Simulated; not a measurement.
# Bi2O9SrTa2, r2SCAN: a self-consistent calculation at fixed positions

Program: an electronic-structure code (development build), plane waves with its own PAW datasets. The cell is disordered. It was generated, and needn't be a real material.

## Input

Lengths are in Å, energies in eV and positions fractional. Keys for the starting density, mixing and convergence are left out.

```yaml
crystal:
  lattice:
    - [6.19529, -0.575404, 0.555509]
    - [0.780786, 5.644117, -0.886138]
    - [-1.126301, 0.174057, 5.640105]
  atoms:
    - { symbol: Bi, position: [0.878125, 0.267092, 0.626097] }
    - { symbol: Bi, position: [0.334078, 0.135722, 0.829249] }
    - { symbol: O, position: [0.689049, 0.99094, 0.788928] }
    - { symbol: O, position: [0.099724, 0.44683, 0.960023] }
    - { symbol: O, position: [0.14729, 0.855532, 0.11319] }
    - { symbol: Sr, position: [0.23202, 0.55076, 0.421414] }
    - { symbol: O, position: [0.28292, 0.662475, 0.892509] }
    - { symbol: O, position: [0.991484, 0.056721, 0.94189] }
    - { symbol: O, position: [0.916061, 0.709222, 0.937064] }
    - { symbol: O, position: [0.859379, 0.896788, 0.235668] }
    - { symbol: O, position: [0.570826, 0.490034, 0.734851] }
    - { symbol: O, position: [0.064768, 0.122654, 0.295683] }
    - { symbol: Ta, position: [0.749481, 0.402974, 0.125762] }
    - { symbol: Ta, position: [0.487702, 0.028427, 0.334545] }
kpoints:
  mp_grid: { grid: [3, 3, 3], shift: [0.0, 0.0, 0.5] }
magnetization:
  spin_polarized: false
scf:
  occupations: { method: methfessel_paxton, width: 0.0102 }
  lower_state_search: "off"
hamiltonian:
  pseudopotentials: { kind: paw }
  xc: r2scan
basis:
  ecutwfc: 500
```

## Result

- Free energy: -53349.3362 eV per cell, -3810.6669 eV per atom (its zero depends on the PAW datasets)
- Energy extrapolated to zero smearing: -53349.3362 eV per cell
- Valence electrons: 120
- k-points at the start of the run: 14
- Spin: not polarised

Electrons near each atom are the smooth valence density's integral over a sphere (radii in Å: Bi 1.40, O 0.95, Sr 1.40, Ta 1.40). The spheres may overlap, only waves up to 11 Å⁻¹ are summed, and the values aren't ionic charges.

| Atom | Electrons |
|---|---|
| Bi 1 | 12.84 |
| Bi 2 | 12.79 |
| O 3 | 5.46 |
| O 4 | 5.53 |
| O 5 | 5.43 |
| Sr 6 | 8.06 |
| O 7 | 5.40 |
| O 8 | 5.48 |
| O 9 | 5.34 |
| O 10 | 5.38 |
| O 11 | 5.48 |
| O 12 | 5.53 |
| Ta 13 | 10.61 |
| Ta 14 | 10.75 |

Long-wave Fourier components of the smooth valence density, as the integral over the cell of the density times exp(-iG·r), in electrons:

| h k l | d, Å | Re | Im |
|---|---|---|---|
| 1 0 0 | 6.208 | 11.4 | -0.40 |
| 0 1 0 | 5.703 | 8.55 | -16.5 |
| 0 0 1 | 5.659 | 16.3 | 4.94 |
| 1 0 -1 | 4.423 | 8.61 | 1.66 |
| 0 1 -1 | 4.344 | -9.04 | 13.9 |
| 1 1 0 | 4.231 | 4.69 | -1.87 |
| 1 -1 0 | 4.170 | -9.75 | -1.38 |
| 1 0 1 | 3.977 | 9.56 | -7.39 |
| 0 1 1 | 3.754 | 7.98 | 2.18 |
| 1 1 -1 | 3.725 | -1.64 | 3.48 |
| 1 -1 1 | 3.414 | 1.53 | -12.1 |
| 1 -1 -1 | 3.303 | 10.3 | -15.4 |
| 1 1 1 | 3.129 | 1.26 | 0.78 |
| 2 0 0 | 3.104 | -3.90 | 7.09 |

This state isn't known to be the ground state.
